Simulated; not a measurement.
# Mg2Li4Ti4, a composed functional: a self-consistent calculation at fixed positions

Program: an electronic-structure code (development build), plane waves with its own PAW datasets. The cell is a known structure type with other elements put in, at an estimated volume. It was generated, and needn't be a real material.

## Input

Lengths are in Å, energies in eV and positions fractional. Keys for the starting density, mixing and convergence are left out.

```yaml
crystal:
  lattice:
    - [6.71294, 0.0, 0.0]
    - [0.0, 6.71294, 0.0]
    - [0.0, 0.0, 3.350044]
  atoms:
    - { symbol: Mg, position: [0.0, 0.0, 0.0] }
    - { symbol: Mg, position: [0.5, 0.5, 0.0] }
    - { symbol: Li, position: [0.36806, 0.86806, 0.0] }
    - { symbol: Li, position: [0.13194, 0.36806, 0.0] }
    - { symbol: Li, position: [0.63194, 0.13194, 0.0] }
    - { symbol: Li, position: [0.86806, 0.63194, 0.0] }
    - { symbol: Ti, position: [0.16867, 0.66867, 0.5] }
    - { symbol: Ti, position: [0.33133, 0.16867, 0.5] }
    - { symbol: Ti, position: [0.83133, 0.33133, 0.5] }
    - { symbol: Ti, position: [0.66867, 0.83133, 0.5] }
kpoints:
  mp_grid: { grid: [2, 2, 3], shift: [0, 0, 0] }
magnetization:
  spin_polarized: false
scf:
  occupations: { method: fermi_dirac, width: 0.0702 }
hamiltonian:
  pseudopotentials: { kind: paw }
  xc: { preset: r2scan0, exx: 0.277 }
basis:
  ecutwfc: 500
```

## Result

The hybrid ran on the mesh above. Its free energy and density were then corrected to a 3×3×5 mesh, by adding the change that an r2SCAN run showed between the two meshes.

- Free energy: -14676.5511 eV per cell, -1467.6551 eV per atom (its zero depends on the PAW datasets)
- Valence electrons: 80
- k-points at the start of the run: 6
- Spin: not polarised

Electrons near each atom are the smooth valence density's integral over a sphere (radii in Å: Mg 1.40, Li 1.40, Ti 1.40). The spheres may overlap, only waves up to 11 Å⁻¹ are summed, and the values aren't ionic charges.

| Atom | Electrons |
|---|---|
| Mg 1 | 9.22 |
| Mg 2 | 9.22 |
| Li 3 | 3.34 |
| Li 4 | 3.34 |
| Li 5 | 3.34 |
| Li 6 | 3.34 |
| Ti 7 | 10.61 |
| Ti 8 | 10.61 |
| Ti 9 | 10.61 |
| Ti 10 | 10.61 |

Long-wave Fourier components of the smooth valence density, as its integral over the cell times exp(-iG·r), in electrons:

| h k l | d, Å | Re | Im |
|---|---|---|---|
| 1 1 0 | 4.747 | 3.48 | 0.00 |
| 1 -1 0 | 4.747 | 3.48 | 0.00 |
| 0 2 0 | 3.357 | -2.00 | 0.00 |
| 2 0 0 | 3.357 | -2.00 | 0.00 |
| 0 0 1 | 3.350 | -8.12 | 0.00 |
| 1 2 0 | 3.002 | -15.8 | 0.00 |
| 1 -2 0 | 3.002 | 15.8 | 0.00 |
| 2 1 0 | 3.002 | 15.8 | 0.00 |
| 2 -1 0 | 3.002 | -15.8 | 0.00 |
| 1 1 1 | 2.737 | 16.8 | 0.00 |
| 1 1 -1 | 2.737 | 16.8 | 0.00 |
| 1 -1 1 | 2.737 | 16.8 | 0.00 |
| 1 -1 -1 | 2.737 | 16.8 | 0.00 |
| 2 2 0 | 2.373 | 18.8 | 0.00 |

This state isn't known to be the ground state.
